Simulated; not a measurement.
# Cl6Si2, PBE: a self-consistent calculation at fixed positions

Program: an electronic-structure code (development build), plane waves with its own PAW datasets. The cell is a known structure type with other elements put in, at an estimated volume. It was generated, and needn't be a real material.

## Input

Lengths are in Å, energies in eV and positions fractional. Keys for the starting density, mixing and convergence are left out.

```yaml
crystal:
  lattice:
    - [6.160425, 0.0, 0.0]
    - [-3.080213, 5.335087, 0.0]
    - [0.0, 0.0, 6.565253]
  atoms:
    - { symbol: Cl, position: [0.03, 0.37, 0.25] }
    - { symbol: Cl, position: [0.66, 0.03, 0.75] }
    - { symbol: Cl, position: [0.63, 0.66, 0.25] }
    - { symbol: Cl, position: [0.97, 0.63, 0.75] }
    - { symbol: Cl, position: [0.34, 0.97, 0.25] }
    - { symbol: Cl, position: [0.37, 0.34, 0.75] }
    - { symbol: Si, position: [0.3333, 0.6667, 0.25] }
    - { symbol: Si, position: [0.6666, 0.3333, 0.75] }
kpoints:
  mp_grid: { grid: [4, 4, 3], shift: [0.0, 0.0, 0.0] }
magnetization:
  spin_polarized: false
scf:
  occupations: { method: fermi_dirac }
  lower_state_search: "off"
hamiltonian:
  pseudopotentials: { kind: paw }
  xc: pbe
basis:
  ecutwfc: 420
```

## Result

- Free energy: -7749.6964 eV per cell, -968.7121 eV per atom (its zero depends on the PAW datasets)
- Energy extrapolated to zero smearing: -7749.6239 eV per cell
- Valence electrons: 50
- k-points at the start of the run: 20
- Spin: not polarised

Electrons near each atom are the smooth valence density's integral over a sphere (radii in Å: Cl 1.28, Si 1.40). The spheres may overlap, only waves up to 11 Å⁻¹ are summed, and the values aren't ionic charges.

| Atom | Electrons |
|---|---|
| Cl 1 | 6.44 |
| Cl 2 | 6.44 |
| Cl 3 | 6.44 |
| Cl 4 | 6.44 |
| Cl 5 | 6.44 |
| Cl 6 | 6.44 |
| Si 7 | 5.36 |
| Si 8 | 5.36 |

Long-wave Fourier components of the smooth valence density, as its integral over the cell times exp(-iG·r), in electrons:

| h k l | d, Å | Re | Im |
|---|---|---|---|
| 0 1 0 | 5.335 | -5.27 | 0.00 |
| 1 -1 0 | 5.335 | -5.27 | 0.00 |
| 1 0 0 | 5.335 | -5.27 | 0.00 |
| 0 1 1 | 4.140 | 6.35 | 0.00 |
| 0 1 -1 | 4.140 | -6.35 | 0.00 |
| 1 -1 1 | 4.140 | 6.35 | 0.00 |
| 1 -1 -1 | 4.140 | -6.35 | 0.00 |
| 1 0 1 | 4.140 | -6.35 | 0.00 |
| 1 0 -1 | 4.140 | 6.35 | 0.00 |
| 0 0 2 | 3.283 | -25.7 | 0.00 |
| 1 -2 0 | 3.080 | -8.05 | 0.00 |
| 1 1 0 | 3.080 | -8.05 | 0.00 |
| 2 -1 0 | 3.080 | -8.05 | 0.00 |
| 0 1 2 | 2.796 | 2.40 | 0.00 |

This state isn't known to be the ground state.
